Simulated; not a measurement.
# SiV2, a composed functional: a self-consistent calculation at fixed positions

Program: an electronic-structure code (development build), plane waves with its own PAW datasets. The cell is a known structure type with other elements put in, at an estimated volume. It was generated, and needn't be a real material.

## Input

Lengths are in Å, energies in eV and positions fractional. Keys for the starting density, mixing and convergence are left out.

```yaml
crystal:
  lattice:
    - [1.55758368, 2.69781057, 0.0]
    - [-1.55758368, 2.69781057, 0.0]
    - [0.0, 0.0, 4.27377456]
  atoms:
    - { symbol: Si, position: [0.0, 0.0, 0.0], spin: 0.0 }
    - { symbol: V, position: [0.33333, 0.33334, 0.25], spin: 2.0 }
    - { symbol: V, position: [0.66667, 0.66666, 0.75], spin: -2.0 }
kpoints:
  mp_grid: { grid: [7, 7, 4], shift: [0, 0, 0] }
magnetization:
  spin_polarized: true
scf:
  occupations: { method: fermi_dirac, width: 0.0109 }
hamiltonian:
  pseudopotentials: { kind: paw }
  xc: { exchange: pbesol, correlation: pbesol, exx: { coeff: 0.144 } }
basis:
  ecutwfc: 420
```

## Result

- Free energy: -6398.9084 eV per cell, -2132.9695 eV per atom (its zero depends on the PAW datasets)
- Energy extrapolated to zero smearing: -6398.9084 eV per cell
- Valence electrons: 30
- k-points at the start of the run: 28
- Spin: collinear, with every site's spin moment under 0.01 μB

Electrons near each atom are the smooth valence density's integral over a sphere (radii in Å: Si 1.40, V 1.40). The spheres may overlap, only waves up to 11 Å⁻¹ are summed, and the values aren't ionic charges.

| Atom | Electrons |
|---|---|
| Si 1 | 5.60 |
| V 2 | 13.07 |
| V 3 | 13.07 |

Long-wave Fourier components of the smooth valence density, as its integral over the cell times exp(-iG·r), in electrons:

| h k l | d, Å | Re | Im |
|---|---|---|---|
| 0 0 1 | 4.274 | 2.33 | 0.00 |
| 0 1 0 | 2.698 | -6.83 | 0.00 |
| 1 0 0 | 2.698 | -6.83 | 0.00 |
| 1 1 0 | 2.698 | -6.83 | 0.00 |
| 0 1 1 | 2.281 | -11.0 | 0.00 |
| 0 1 -1 | 2.281 | 11.6 | 0.00 |
| 1 0 1 | 2.281 | -11.0 | 0.00 |
| 1 0 -1 | 2.281 | 11.6 | 0.00 |
| 1 1 1 | 2.281 | 11.6 | 0.00 |
| 1 1 -1 | 2.281 | -11.0 | 0.00 |
| 0 0 2 | 2.137 | -12.0 | 0.00 |
| 0 1 2 | 1.675 | 4.32 | 0.00 |
| 0 1 -2 | 1.675 | 4.33 | 0.00 |
| 1 0 2 | 1.675 | 4.32 | 0.00 |

This state isn't known to be the ground state.
